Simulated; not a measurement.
# SePd, PBE with spin-orbit coupling: a self-consistent calculation at fixed positions

Program: an electronic-structure code (development build), plane waves with its own PAW datasets. The cell is a known structure type with other elements put in, at an estimated volume. It was generated, and needn't be a real material.

## Input

Lengths are in Å, energies in eV and positions fractional. Keys for the starting density, mixing and convergence are left out.

```yaml
crystal:
  lattice:
    - [0.0, 2.73080337, 2.73080337]
    - [2.73080337, 0.0, 2.73080337]
    - [2.73080337, 2.73080337, 0.0]
  atoms:
    - { symbol: Se, position: [0.5, 0.5, 0.5] }
    - { symbol: Pd, position: [0.0, 0.0, 0.0], spin: 1, spin_axis: [0.70711, 0.70711, 0.0] }
kpoints:
  mp_grid: { grid: [6, 6, 6], shift: [0.0, 0.0, 0.0] }
magnetization:
  noncollinear: true
  spin_orbit: true
scf:
  occupations: { method: fermi_dirac }
hamiltonian:
  pseudopotentials: { kind: paw_fr }
  xc: pbe
basis:
  ecutwfc: 420
```

## Result

- Free energy: -12444.4859 eV per cell, -6222.2430 eV per atom (its zero depends on the PAW datasets)
- Energy extrapolated to zero smearing: -12444.4594 eV per cell
- Valence electrons: 34
- k-points at the start of the run: 46
- Spin: spinor wavefunctions, with every site's spin moment under 0.01 μB

Electrons near each atom are the smooth valence density's integral over a sphere (radii in Å: Se 1.40, Pd 1.40). The spheres may overlap, only waves up to 11 Å⁻¹ are summed, and the values aren't ionic charges.

| Atom | Electrons |
|---|---|
| Se 1 | 14.93 |
| Pd 2 | 17.06 |

Long-wave Fourier components of the smooth valence density, as the integral over the cell of the density times exp(-iG·r), in electrons:

| h k l | d, Å | Re | Im |
|---|---|---|---|
| 0 0 1 | 3.153 | 0.91 | 0.00 |
| 0 1 0 | 3.153 | 0.91 | 0.00 |
| 1 0 0 | 3.153 | 0.91 | 0.00 |
| 1 1 1 | 3.153 | 0.91 | 0.00 |
| 0 1 1 | 2.731 | 20.8 | 0.00 |
| 1 0 1 | 2.731 | 20.8 | 0.00 |
| 1 1 0 | 2.731 | 20.8 | 0.00 |
| 0 1 -1 | 1.931 | 14.5 | 0.00 |
| 1 0 -1 | 1.931 | 14.5 | 0.00 |
| 1 1 2 | 1.931 | 14.5 | 0.00 |
| 1 2 1 | 1.931 | 14.5 | 0.00 |
| 1 -1 0 | 1.931 | 14.5 | 0.00 |
| 2 1 1 | 1.931 | 14.5 | 0.00 |
| 0 1 2 | 1.647 | -1.05 | 0.00 |

This state isn't known to be the ground state.
